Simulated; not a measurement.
# Ge4Se4O2F2Na2, PBE: a self-consistent calculation at fixed positions

Program: an electronic-structure code (development build), plane waves with its own PAW datasets. The cell is a stack of two films. It was generated, and needn't be a real material.

## Input

Lengths are in Å, energies in eV and positions fractional. Keys for the starting density, mixing and convergence are left out.

```yaml
crystal:
  lattice:
    - [3.478629, 0.094641, -0.069195]
    - [1.369428, -6.438643, -0.059324]
    - [-0.195942, 0.045163, 10.246164]
  atoms:
    - { symbol: Ge, position: [0.974953, 0.601996, 0.226966] }
    - { symbol: Ge, position: [0.610728, 0.388421, 0.529908] }
    - { symbol: Ge, position: [0.168408, 0.205909, 0.072462] }
    - { symbol: Ge, position: [0.821304, 0.015762, 0.386675] }
    - { symbol: Se, position: [0.357742, 0.87183, 0.193544] }
    - { symbol: Se, position: [0.954519, 0.649409, 0.521332] }
    - { symbol: Se, position: [0.630207, 0.333875, 0.243496] }
    - { symbol: Se, position: [0.226811, 0.12741, 0.554418] }
    - { symbol: O, position: [0.075864, 0.302789, 0.923756] }
    - { symbol: O, position: [0.73871, 0.823562, 0.766301] }
    - { symbol: F, position: [0.9713, 0.468591, 0.916487] }
    - { symbol: F, position: [0.830223, 0.678365, 0.756166] }
    - { symbol: Na, position: [0.188046, 0.886147, 0.907905] }
    - { symbol: Na, position: [0.578331, 0.25473, 0.757138] }
kpoints:
  mp_grid: { grid: [5, 3, 2], shift: [0.5, 0.5, 0.5] }
magnetization:
  spin_polarized: false
scf:
  occupations: { method: gaussian, width: 0.0103 }
  lower_state_search: "off"
hamiltonian:
  pseudopotentials: { kind: paw }
  xc: pbe
basis:
  ecutwfc: 420
```

## Result

- Free energy: -44753.0301 eV per cell, -3196.6450 eV per atom (its zero depends on the PAW datasets)
- Energy extrapolated to zero smearing: -44753.0298 eV per cell
- Valence electrons: 164
- k-points at the start of the run: 15
- Spin: not polarised

Electrons near each atom are the smooth valence density's integral over a sphere (radii in Å: Ge 1.40, Se 1.40, O 0.95, F 0.96, Na 1.40). The spheres may overlap, only waves up to 11 Å⁻¹ are summed, and the values aren't ionic charges.

| Atom | Electrons |
|---|---|
| Ge 1 | 13.07 |
| Ge 2 | 13.28 |
| Ge 3 | 13.90 |
| Ge 4 | 12.94 |
| Se 5 | 15.19 |
| Se 6 | 15.12 |
| Se 7 | 15.28 |
| Se 8 | 15.27 |
| O 9 | 6.99 |
| O 10 | 7.66 |
| F 11 | 7.62 |
| F 12 | 8.26 |
| Na 13 | 8.47 |
| Na 14 | 8.48 |

Long-wave Fourier components of the smooth valence density, as its integral over the cell times exp(-iG·r), in electrons:

| h k l | d, Å | Re | Im |
|---|---|---|---|
| 0 0 1 | 10.240 | -13.7 | -16.0 |
| 0 1 0 | 6.473 | -1.96 | -13.2 |
| 0 1 -1 | 5.498 | 2.53 | 2.03 |
| 0 1 1 | 5.446 | 1.43 | -2.91 |
| 0 0 2 | 5.120 | -1.42 | -8.93 |
| 0 1 -2 | 4.036 | 8.61 | -21.0 |
| 0 1 2 | 3.995 | -3.97 | -12.2 |
| 1 0 0 | 3.421 | 17.9 | 4.97 |
| 0 0 3 | 3.413 | -37.5 | 28.0 |
| 1 0 -1 | 3.280 | 8.16 | -24.2 |
| 1 1 0 | 3.279 | -12.8 | -5.01 |
| 0 2 0 | 3.237 | -14.3 | 3.56 |
| 1 0 1 | 3.209 | 2.26 | -19.1 |
| 1 1 -1 | 3.160 | -4.99 | -8.46 |

This state isn't known to be the ground state.
